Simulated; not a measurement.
# Yb2As2, a composed functional: a self-consistent calculation at fixed positions

Program: an electronic-structure code (development build), plane waves with its own PAW datasets. The cell is a known structure type with other elements put in, at an estimated volume. It was generated, and needn't be a real material.

## Input

Lengths are in Å, energies in eV and positions fractional. Keys for the starting density, mixing and convergence are left out.

```yaml
crystal:
  lattice:
    - [2.968259, 5.936518, 2.968259]
    - [2.968259, 0.0, 2.968259]
    - [-2.968259, 0.0, 2.968259]
  atoms:
    - { symbol: Yb, position: [0.0, 0.5, 0.5], spin: 1.0 }
    - { symbol: Yb, position: [0.5, 0.5, 0.0], spin: 1.0 }
    - { symbol: As, position: [0.0, 0.0, 0.0], spin: 0.0 }
    - { symbol: As, position: [0.5, 0.0, 0.5], spin: 0.0 }
kpoints:
  mp_grid: { grid: [3, 5, 4], shift: [0.0, 0.5, 0.5] }
magnetization:
  spin_polarized: true
scf:
  occupations: { method: gaussian, width: 0.1114 }
hamiltonian:
  pseudopotentials: { kind: paw }
  xc: { exchange: rpw86, correlation: pbe }
basis:
  ecutwfc: 420
```

## Result

- Free energy: -37510.2182 eV per cell, -9377.5546 eV per atom (its zero depends on the PAW datasets)
- Energy extrapolated to zero smearing: -37510.1968 eV per cell
- Valence electrons: 78
- k-points at the start of the run: 16
- Spin: collinear, with every site's spin moment under 0.01 μB

Electrons near each atom are the smooth valence density's integral over a sphere (radii in Å: Yb 1.40, As 1.40). The spheres may overlap, only waves up to 11 Å⁻¹ are summed, and the values aren't ionic charges.

| Atom | Electrons |
|---|---|
| Yb 1 | 21.98 |
| Yb 2 | 21.98 |
| As 3 | 14.16 |
| As 4 | 14.16 |

Long-wave Fourier components of the smooth valence density, as its integral over the cell times exp(-iG·r), in electrons:

| h k l | d, Å | Re | Im |
|---|---|---|---|
| 0 1 0 | 3.428 | -13.2 | 0.00 |
| 1 0 1 | 3.428 | -13.2 | 0.00 |
| 1 0 -1 | 3.428 | -13.2 | 0.00 |
| 2 1 0 | 3.428 | -13.2 | 0.00 |
| 1 1 1 | 2.968 | 52.6 | 0.00 |
| 1 1 -1 | 2.968 | 52.6 | 0.00 |
| 2 0 0 | 2.968 | 52.6 | 0.00 |
| 0 0 2 | 2.099 | 39.9 | 0.00 |
| 1 -1 1 | 2.099 | 39.9 | 0.00 |
| 1 -1 -1 | 2.099 | 39.9 | 0.00 |
| 2 2 0 | 2.099 | 39.9 | 0.00 |
| 3 1 1 | 2.099 | 39.9 | 0.00 |
| 3 1 -1 | 2.099 | 39.9 | 0.00 |
| 0 1 2 | 1.790 | -8.30 | 0.00 |

This state isn't known to be the ground state.
